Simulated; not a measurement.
# In2P6, r2SCAN: a self-consistent calculation at fixed positions

Program: an electronic-structure code (development build), plane waves with its own PAW datasets. The cell is a known structure type with other elements put in, at an estimated volume. It was generated, and needn't be a real material.

## Input

Lengths are in Å, energies in eV and positions fractional. Keys for the starting density, mixing and convergence are left out.

```yaml
crystal:
  lattice:
    - [3.707763, 2.140678, 3.48232]
    - [-3.707763, 2.140678, 3.48232]
    - [0.0, -4.281356, 3.48232]
  atoms:
    - { symbol: In, position: [0.269, 0.269, 0.269] }
    - { symbol: In, position: [0.731, 0.731, 0.731] }
    - { symbol: P, position: [0.797, 0.252, 0.797] }
    - { symbol: P, position: [0.797, 0.797, 0.252] }
    - { symbol: P, position: [0.252, 0.797, 0.797] }
    - { symbol: P, position: [0.203, 0.748, 0.203] }
    - { symbol: P, position: [0.748, 0.203, 0.203] }
    - { symbol: P, position: [0.203, 0.203, 0.748] }
kpoints:
  mp_grid: { grid: [4, 4, 4], shift: [0.5, 0.5, 0.5] }
magnetization:
  spin_polarized: false
scf:
  occupations: { method: fermi_dirac }
  lower_state_search: "off"
hamiltonian:
  pseudopotentials: { kind: paw }
  xc: r2scan
basis:
  ecutwfc: 500
```

## Result

- Free energy: -15779.7324 eV per cell, -1972.4665 eV per atom (its zero depends on the PAW datasets)
- Energy extrapolated to zero smearing: -15779.7114 eV per cell
- Valence electrons: 56
- k-points at the start of the run: 10
- Spin: not polarised

Electrons near each atom are the smooth valence density's integral over a sphere (radii in Å: In 1.40, P 1.39). The spheres may overlap, only waves up to 11 Å⁻¹ are summed, and the values aren't ionic charges.

| Atom | Electrons |
|---|---|
| In 1 | 11.41 |
| In 2 | 11.41 |
| P 3 | 4.66 |
| P 4 | 4.66 |
| P 5 | 4.66 |
| P 6 | 4.66 |
| P 7 | 4.66 |
| P 8 | 4.66 |

Long-wave Fourier components of the smooth valence density, as its integral over the cell times exp(-iG·r), in electrons:

| h k l | d, Å | Re | Im |
|---|---|---|---|
| 0 0 1 | 5.471 | 1.60 | 0.00 |
| 0 1 0 | 5.471 | 1.60 | 0.00 |
| 1 0 0 | 5.471 | 1.60 | 0.00 |
| 0 1 1 | 4.052 | -12.0 | 0.00 |
| 1 1 0 | 4.052 | -12.0 | 0.00 |
| 1 0 1 | 4.052 | -12.0 | 0.00 |
| 0 1 -1 | 3.708 | 13.0 | 0.00 |
| 1 0 -1 | 3.708 | 13.0 | 0.00 |
| 1 -1 0 | 3.708 | 13.0 | 0.00 |
| 1 1 1 | 3.482 | 13.7 | 0.00 |
| 1 1 -1 | 3.069 | -4.00 | 0.00 |
| 1 -1 1 | 3.069 | -4.00 | 0.00 |
| 1 -1 -1 | 3.069 | -4.00 | 0.00 |
| 0 0 2 | 2.736 | -21.0 | 0.00 |

This state isn't known to be the ground state.
